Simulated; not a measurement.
# Pr2Na2O6B2, LDA: a self-consistent calculation at fixed positions

Program: an electronic-structure code (development build), plane waves with its own PAW datasets. The cell is a known structure type with other elements put in, at an estimated volume. It was generated, and needn't be a real material.

## Input

Lengths are in Å, energies in eV and positions fractional. Keys for the starting density, mixing and convergence are left out.

```yaml
crystal:
  lattice:
    - [4.620217, 2.685341, 0.0]
    - [4.620217, -2.685341, 0.0]
    - [0.918757, 0.0, -5.900733]
  atoms:
    - { symbol: Pr, position: [0.6666, 0.6666, 0.2564] }
    - { symbol: Pr, position: [0.3334, 0.3334, 0.7436] }
    - { symbol: Na, position: [0.0, 0.0, 0.0] }
    - { symbol: Na, position: [0.0, 0.0, 0.5] }
    - { symbol: O, position: [0.7977, 0.7977, 0.822] }
    - { symbol: O, position: [0.2023, 0.2023, 0.178] }
    - { symbol: O, position: [0.8153, 0.3893, 0.709] }
    - { symbol: O, position: [0.6107, 0.1847, 0.291] }
    - { symbol: O, position: [0.1847, 0.6107, 0.291] }
    - { symbol: O, position: [0.3893, 0.8153, 0.709] }
    - { symbol: B, position: [0.668, 0.668, 0.743] }
    - { symbol: B, position: [0.332, 0.332, 0.257] }
kpoints:
  mp_grid: { grid: [4, 4, 3], shift: [0.0, 0.0, 0.5] }
magnetization:
  spin_polarized: false
scf:
  occupations: { method: cold, width: 0.0618 }
  lower_state_search: "off"
hamiltonian:
  pseudopotentials: { kind: paw }
  xc: lda
basis:
  ecutwfc: 420
```

## Result

- Free energy: -20079.6350 eV per cell, -1673.3029 eV per atom (its zero depends on the PAW datasets)
- Energy extrapolated to zero smearing: -20079.6181 eV per cell
- Valence electrons: 86
- k-points at the start of the run: 17
- Spin: not polarised

Electrons near each atom are the smooth valence density's integral over a sphere (radii in Å: Pr 1.40, Na 1.40, O 0.95, B 1.15). The spheres may overlap, only waves up to 11 Å⁻¹ are summed, and the values aren't ionic charges.

| Atom | Electrons |
|---|---|
| Pr 1 | 10.44 |
| Pr 2 | 10.44 |
| Na 3 | 8.54 |
| Na 4 | 8.60 |
| O 5 | 5.85 |
| O 6 | 5.85 |
| O 7 | 5.87 |
| O 8 | 5.87 |
| O 9 | 5.87 |
| O 10 | 5.87 |
| B 11 | 6.02 |
| B 12 | 6.02 |

Long-wave Fourier components of the smooth valence density, as its integral over the cell times exp(-iG·r), in electrons:

| h k l | d, Å | Re | Im |
|---|---|---|---|
| 0 0 1 | 5.901 | -1.87 | 0.00 |
| 0 1 0 | 4.629 | 3.85 | 0.00 |
| 1 0 0 | 4.629 | 3.85 | 0.00 |
| 1 1 0 | 4.565 | 1.87 | 0.00 |
| 1 1 1 | 3.914 | -1.31 | 0.00 |
| 0 1 1 | 3.788 | 1.27 | 0.00 |
| 1 0 1 | 3.788 | 1.27 | 0.00 |
| 0 1 -1 | 3.512 | 4.27 | 0.00 |
| 1 0 -1 | 3.512 | 4.27 | 0.00 |
| 1 1 -1 | 3.369 | -8.58 | 0.00 |
| 0 0 2 | 2.950 | -21.3 | 0.00 |
| 1 -1 0 | 2.685 | 17.8 | 0.00 |
| 1 1 2 | 2.672 | 7.54 | 0.00 |
| 1 2 0 | 2.648 | 18.8 | 0.00 |

This state isn't known to be the ground state.
